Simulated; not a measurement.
# Se2PrRb, PBE: a self-consistent calculation at fixed positions

Program: an electronic-structure code (development build), plane waves with its own PAW datasets. The cell is a known structure type with other elements put in, then strained and with its atoms displaced. It was generated, and needn't be a real material.

## Input

Lengths are in Å, energies in eV and positions fractional. Keys for the starting density, mixing and convergence are left out.

```yaml
crystal:
  lattice:
    - [2.153084, 3.650037, -0.029467]
    - [-2.11773, 3.629625, 0.035376]
    - [-0.131206, -2.420272, 7.674113]
  atoms:
    - { symbol: Se, position: [0.232543, 0.23209, 0.696212] }
    - { symbol: Se, position: [0.754023, 0.782429, 0.305503] }
    - { symbol: Pr, position: [0.494892, 0.489374, 0.500477] }
    - { symbol: Rb, position: [0.012377, 0.001173, 0.002456] }
kpoints:
  mp_grid: { grid: [5, 5, 3], shift: [0.5, 0.5, 0.5] }
magnetization:
  spin_polarized: false
scf:
  occupations: { method: fermi_dirac, width: 0.1423 }
  lower_state_search: "off"
hamiltonian:
  pseudopotentials: { kind: paw }
  xc: pbe
basis:
  ecutwfc: 420
```

## Result

- Free energy: -21146.3314 eV per cell, -5286.5828 eV per atom (its zero depends on the PAW datasets)
- Energy extrapolated to zero smearing: -21145.9537 eV per cell
- Valence electrons: 54
- k-points at the start of the run: 38
- Spin: not polarised

Electrons near each atom are the smooth valence density's integral over a sphere (radii in Å: Se 1.40, Pr 1.40, Rb 1.40). The spheres may overlap, only waves up to 11 Å⁻¹ are summed, and the values aren't ionic charges.

| Atom | Electrons |
|---|---|
| Se 1 | 15.17 |
| Se 2 | 15.17 |
| Pr 3 | 10.46 |
| Rb 4 | 7.47 |

Long-wave Fourier components of the smooth valence density, as its integral over the cell times exp(-iG·r), in electrons:

| h k l | d, Å | Re | Im |
|---|---|---|---|
| 0 0 1 | 7.673 | -13.6 | -0.03 |
| 0 0 2 | 3.837 | -6.62 | 0.00 |
| 0 1 0 | 3.637 | 2.01 | -0.69 |
| 1 0 0 | 3.637 | -0.24 | -0.56 |
| 1 1 -1 | 3.594 | 1.05 | -1.07 |
| 1 0 -1 | 3.548 | -11.3 | -1.18 |
| 1 1 0 | 3.472 | -11.7 | 0.33 |
| 0 1 -1 | 3.467 | -11.8 | 1.46 |
| 0 1 1 | 3.132 | 30.1 | -0.73 |
| 1 0 1 | 3.075 | 30.5 | 0.52 |
| 1 1 -2 | 3.074 | 30.0 | 0.52 |
| 1 0 -2 | 2.920 | 11.1 | 0.27 |
| 1 1 1 | 2.858 | 10.1 | -1.01 |
| 0 1 -2 | 2.831 | 9.29 | -0.67 |

This state isn't known to be the ground state.
